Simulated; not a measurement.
# V4Cl4O4, r2SCAN: a self-consistent calculation at fixed positions

Program: an electronic-structure code (development build), plane waves with its own PAW datasets. The cell matches entry 2106692 of the Crystallography Open Database, at 0.970 times its volume per atom.

## Input

Lengths are in Å, energies in eV and positions fractional. Keys for the starting density, mixing and convergence are left out.

```yaml
crystal:
  lattice:
    - [3.7419375, 3.26677083, 0.0]
    - [0.0, 3.26677083, 7.83035069]
    - [3.7419375, 0.0, 7.83035069]
  atoms:
    - { symbol: V, position: [0.1926, 0.3074, 0.8074] }
    - { symbol: V, position: [0.6926, 0.8074, 0.3074] }
    - { symbol: V, position: [0.3074, 0.6926, 0.1926] }
    - { symbol: V, position: [0.8074, 0.1926, 0.6926] }
    - { symbol: Cl, position: [0.33605, 0.66395, 0.66395] }
    - { symbol: Cl, position: [0.83605, 0.16395, 0.16395] }
    - { symbol: Cl, position: [0.16395, 0.33605, 0.33605] }
    - { symbol: Cl, position: [0.66395, 0.83605, 0.83605] }
    - { symbol: O, position: [0.0229, 0.9771, 0.9771] }
    - { symbol: O, position: [0.5229, 0.4771, 0.4771] }
    - { symbol: O, position: [0.4771, 0.0229, 0.0229] }
    - { symbol: O, position: [0.9771, 0.5229, 0.5229] }
kpoints:
  mp_grid: { grid: [4, 4, 4], shift: [0.0, 0.0, 0.0] }
magnetization:
  spin_polarized: true
scf:
  occupations: { method: methfessel_paxton, width: 0.2099 }
hamiltonian:
  pseudopotentials: { kind: paw }
  xc: r2scan
basis:
  ecutwfc: 500
```

## Result

- Free energy: -18292.7647 eV per cell, -1524.3971 eV per atom (its zero depends on the PAW datasets)
- Energy extrapolated to zero smearing: -18292.7659 eV per cell
- Valence electrons: 104
- k-points at the start of the run: 36 (the crystal's symmetry wasn't imposed)
- Spin: collinear
- Total spin moment of the cell: about 0.0 μB

Electrons near each atom are the smooth valence density's integral over a sphere (radii in Å: V 1.40, Cl 1.28, O 0.95). The spheres may overlap, only waves up to 11 Å⁻¹ are summed, and the values aren't ionic charges. The spin moments are the program's own, from other spheres that don't overlap.

| Atom | Electrons | Spin moment, μB |
|---|---|---|
| V 1 | 12.70 | 1.47 |
| V 2 | 12.70 | -1.47 |
| V 3 | 12.70 | -1.47 |
| V 4 | 12.70 | 1.47 |
| Cl 5 | 6.31 | 0.00 |
| Cl 6 | 6.31 | 0.00 |
| Cl 7 | 6.31 | 0.00 |
| Cl 8 | 6.31 | 0.00 |
| O 9 | 5.83 | 0.00 |
| O 10 | 5.83 | 0.00 |
| O 11 | 5.83 | 0.00 |
| O 12 | 5.83 | 0.00 |

Long-wave Fourier components of the smooth valence density, as its integral over the cell times exp(-iG·r), in electrons:

| h k l | d, Å | Re | Im |
|---|---|---|---|
| 0 1 1 | 7.830 | 45.9 | 0.00 |
| 0 2 2 | 3.915 | 11.6 | 0.00 |
| 1 1 2 | 3.376 | 0.00 | -32.4 |
| 1 -1 0 | 3.376 | 0.00 | 32.4 |
| 1 0 -1 | 3.015 | 0.00 | -14.2 |
| 1 2 1 | 3.015 | 0.00 | 14.2 |
| 1 2 3 | 2.705 | 0.00 | -11.7 |
| 1 -2 -1 | 2.705 | 0.00 | 11.7 |
| 0 3 3 | 2.610 | 5.03 | 0.00 |
| 1 -1 -2 | 2.508 | 0.00 | -45.5 |
| 1 3 2 | 2.508 | 0.00 | 45.5 |
| 0 1 -1 | 2.461 | -2.90 | 0.00 |
| 2 1 1 | 2.461 | -2.89 | 0.00 |
| 0 0 2 | 2.348 | -10.2 | 0.00 |

This state isn't known to be the ground state.
